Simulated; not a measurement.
# W4Sn8, PBE: a self-consistent calculation at fixed positions

Program: an electronic-structure code (development build), plane waves with its own PAW datasets. The cell is disordered. It was generated, and needn't be a real material.

## Input

Lengths are in Å, energies in eV and positions fractional. Keys for the starting density, mixing and convergence are left out.

```yaml
crystal:
  lattice:
    - [6.654541, 1.022063, 0.147239]
    - [0.926652, 7.16456, 0.89656]
    - [-0.381743, 0.056994, 5.76701]
  atoms:
    - { symbol: W, position: [0.733311, 0.551216, 0.74388] }
    - { symbol: W, position: [0.995537, 0.471362, 0.291678] }
    - { symbol: W, position: [0.947094, 0.851111, 0.562935] }
    - { symbol: W, position: [0.972112, 0.086476, 0.09766] }
    - { symbol: Sn, position: [0.592574, 0.422694, 0.184606] }
    - { symbol: Sn, position: [0.582235, 0.2133, 0.814657] }
    - { symbol: Sn, position: [0.156944, 0.315227, 0.771165] }
    - { symbol: Sn, position: [0.595236, 0.821854, 0.09291] }
    - { symbol: Sn, position: [0.227951, 0.706306, 0.032713] }
    - { symbol: Sn, position: [0.336828, 0.566081, 0.519766] }
    - { symbol: Sn, position: [0.44642, 0.93363, 0.629862] }
    - { symbol: Sn, position: [0.358568, 0.168725, 0.207134] }
kpoints:
  mp_grid: { grid: [3, 3, 3], shift: [0.0, 0.5, 0.0] }
magnetization:
  spin_polarized: false
scf:
  occupations: { method: fermi_dirac }
  lower_state_search: "off"
hamiltonian:
  pseudopotentials: { kind: paw }
  xc: pbe
basis:
  ecutwfc: 420
```

## Result

- Free energy: -89717.4981 eV per cell, -7476.4582 eV per atom (its zero depends on the PAW datasets)
- Energy extrapolated to zero smearing: -89717.3170 eV per cell
- Valence electrons: 168
- k-points at the start of the run: 14
- Spin: not polarised

Electrons near each atom are the smooth valence density's integral over a sphere (radii in Å: W 1.40, Sn 1.40). The spheres may overlap, only waves up to 11 Å⁻¹ are summed, and the values aren't ionic charges.

| Atom | Electrons |
|---|---|
| W 1 | 12.18 |
| W 2 | 12.12 |
| W 3 | 11.93 |
| W 4 | 12.10 |
| Sn 5 | 12.55 |
| Sn 6 | 12.55 |
| Sn 7 | 12.46 |
| Sn 8 | 12.39 |
| Sn 9 | 12.39 |
| Sn 10 | 12.51 |
| Sn 11 | 12.42 |
| Sn 12 | 12.57 |

Long-wave Fourier components of the smooth valence density, as its integral over the cell times exp(-iG·r), in electrons:

| h k l | d, Å | Re | Im |
|---|---|---|---|
| 0 1 0 | 6.923 | -10.9 | -1.73 |
| 1 0 0 | 6.448 | -13.9 | -8.20 |
| 0 0 1 | 5.717 | 10.9 | -0.38 |
| 1 1 0 | 5.579 | -6.03 | 0.80 |
| 0 1 1 | 4.750 | 4.83 | -8.07 |
| 1 0 -1 | 4.459 | -1.04 | 9.65 |
| 1 -1 0 | 4.163 | -0.44 | -1.50 |
| 0 1 -1 | 4.130 | 8.09 | -12.8 |
| 1 0 1 | 4.117 | -8.55 | 0.53 |
| 1 1 1 | 4.085 | 5.02 | -13.3 |
| 1 1 -1 | 3.907 | 8.76 | -2.46 |
| 1 -1 -1 | 3.608 | -1.77 | 4.03 |
| 1 2 0 | 3.494 | -5.64 | 11.8 |
| 0 2 0 | 3.461 | 0.86 | 3.15 |

This state isn't known to be the ground state.
